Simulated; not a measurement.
# Mo2C4Rb2, r2SCAN: a self-consistent calculation at fixed positions

Program: an electronic-structure code (development build), plane waves with its own PAW datasets. The cell is disordered. It was generated, and needn't be a real material.

## Input

Lengths are in Å, energies in eV and positions fractional. Keys for the starting density, mixing and convergence are left out.

```yaml
crystal:
  lattice:
    - [5.743704, -0.234082, 1.192713]
    - [-0.144491, 6.458467, -0.619775]
    - [0.681934, 0.496823, 6.534922]
  atoms:
    - { symbol: Mo, position: [0.277787, 0.027554, 0.349313] }
    - { symbol: Mo, position: [0.587353, 0.466162, 0.220346] }
    - { symbol: C, position: [0.846108, 0.817594, 0.550043] }
    - { symbol: C, position: [0.161906, 0.459776, 0.529745] }
    - { symbol: C, position: [0.058289, 0.408615, 0.038949] }
    - { symbol: C, position: [0.175071, 0.635266, 0.243446] }
    - { symbol: Rb, position: [0.917377, 0.934529, 0.994747] }
    - { symbol: Rb, position: [0.544443, 0.27612, 0.72589] }
kpoints:
  mp_grid: { grid: [3, 3, 3], shift: [0.5, 0.0, 0.5] }
magnetization:
  spin_polarized: false
scf:
  occupations: { method: methfessel_paxton, width: 0.1559 }
  lower_state_search: "off"
hamiltonian:
  pseudopotentials: { kind: paw }
  xc: r2scan
basis:
  ecutwfc: 500
```

## Result

- Free energy: -17469.1952 eV per cell, -2183.6494 eV per atom (its zero depends on the PAW datasets)
- Energy extrapolated to zero smearing: -17469.1986 eV per cell
- Valence electrons: 62
- k-points at the start of the run: 14
- Spin: not polarised

Electrons near each atom are the smooth valence density's integral over a sphere (radii in Å: Mo 1.40, C 1.06, Rb 1.40). The spheres may overlap, only waves up to 11 Å⁻¹ are summed, and the values aren't ionic charges.

| Atom | Electrons |
|---|---|
| Mo 1 | 12.00 |
| Mo 2 | 12.03 |
| C 3 | 2.98 |
| C 4 | 3.01 |
| C 5 | 3.05 |
| C 6 | 3.08 |
| Rb 7 | 7.46 |
| Rb 8 | 7.47 |

Long-wave Fourier components of the smooth valence density, as its integral over the cell times exp(-iG·r), in electrons:

| h k l | d, Å | Re | Im |
|---|---|---|---|
| 0 1 0 | 6.468 | -1.79 | -5.86 |
| 0 0 1 | 6.286 | -1.98 | -16.7 |
| 1 0 0 | 5.584 | -3.83 | -4.45 |
| 1 0 1 | 4.979 | -2.95 | 12.6 |
| 0 1 1 | 4.513 | 0.26 | 3.72 |
| 0 1 -1 | 4.503 | -6.36 | -2.79 |
| 1 -1 0 | 4.400 | 10.1 | -17.0 |
| 1 -1 1 | 4.081 | -4.99 | 2.56 |
| 1 1 0 | 4.073 | 6.34 | 3.96 |
| 1 1 1 | 3.823 | -6.61 | -1.52 |
| 1 0 -1 | 3.666 | 11.5 | 4.28 |
| 1 -1 -1 | 3.264 | 9.73 | 7.95 |
| 0 2 0 | 3.234 | 14.8 | 8.19 |
| 1 0 2 | 3.175 | 27.1 | 0.92 |

This state isn't known to be the ground state.
